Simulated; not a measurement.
# PbPdF6Se, a composed functional: a self-consistent calculation at fixed positions

Program: an electronic-structure code (development build), plane waves with its own PAW datasets. The cell is a crystal's, with a point defect. It was generated, and needn't be a real material.

## Input

Lengths are in Å, energies in eV and positions fractional. Keys for the starting density, mixing and convergence are left out.

```yaml
crystal:
  lattice:
    - [2.719034, 4.814074, -0.003333]
    - [-2.809902, 4.866537, 0.066091]
    - [-0.031895, -3.194412, 4.991422]
  atoms:
    - { symbol: Pb, position: [0.507924, 0.49914, 0.505211] }
    - { symbol: Pd, position: [0.992924, 0.997916, 0.997525] }
    - { symbol: F, position: [0.232105, 0.613024, 0.742512] }
    - { symbol: F, position: [0.905048, 0.242243, 0.766785] }
    - { symbol: F, position: [0.623696, 0.9064, 0.761161] }
    - { symbol: F, position: [0.771272, 0.372835, 0.24639] }
    - { symbol: F, position: [0.108513, 0.764106, 0.248675] }
    - { symbol: F, position: [0.372579, 0.099034, 0.231138] }
    - { symbol: Se, position: [0.155933, 0.088456, 0.562839] }
kpoints:
  mp_grid: { grid: [4, 4, 4], shift: [0.0, 0.5, 0.5] }
magnetization:
  spin_polarized: false
scf:
  occupations: { method: fermi_dirac, width: 0.0381 }
  lower_state_search: "off"
hamiltonian:
  pseudopotentials: { kind: paw }
  xc: { exchange: { b88: 0.28, pbe: 0.72 }, correlation: pbe }
basis:
  ecutwfc: 420
```

## Result

- Free energy: -29213.0772 eV per cell, -3245.8975 eV per atom (its zero depends on the PAW datasets)
- Energy extrapolated to zero smearing: -29213.0687 eV per cell
- Valence electrons: 90
- k-points at the start of the run: 32
- Spin: not polarised

Electrons near each atom are the smooth valence density's integral over a sphere (radii in Å: Pb 1.40, Pd 1.40, F 0.96, Se 1.40). The spheres may overlap, only waves up to 11 Å⁻¹ are summed, and the values aren't ionic charges.

| Atom | Electrons |
|---|---|
| Pb 1 | 12.08 |
| Pd 2 | 17.33 |
| F 3 | 6.67 |
| F 4 | 6.75 |
| F 5 | 6.70 |
| F 6 | 6.68 |
| F 7 | 6.73 |
| F 8 | 6.67 |
| Se 9 | 15.13 |

Long-wave Fourier components of the smooth valence density, as its integral over the cell times exp(-iG·r), in electrons:

| h k l | d, Å | Re | Im |
|---|---|---|---|
| 0 0 1 | 5.011 | -6.29 | 5.64 |
| 0 1 0 | 4.644 | 17.5 | -7.33 |
| 1 1 -1 | 4.590 | 1.20 | 12.6 |
| 1 0 0 | 4.520 | 14.2 | -10.2 |
| 1 1 0 | 4.093 | 26.9 | -12.4 |
| 1 0 -1 | 4.050 | 16.1 | 7.66 |
| 0 1 -1 | 4.018 | 15.5 | 1.76 |
| 0 1 1 | 3.009 | 10.8 | 7.56 |
| 1 1 -2 | 2.950 | 22.9 | -7.36 |
| 1 0 1 | 2.929 | 13.1 | 11.0 |
| 1 2 -1 | 2.809 | 4.48 | 11.0 |
| 2 1 -1 | 2.764 | 8.09 | 9.55 |
| 1 -1 0 | 2.764 | 11.4 | -3.75 |
| 1 1 1 | 2.568 | 4.27 | 9.01 |

This state isn't known to be the ground state.
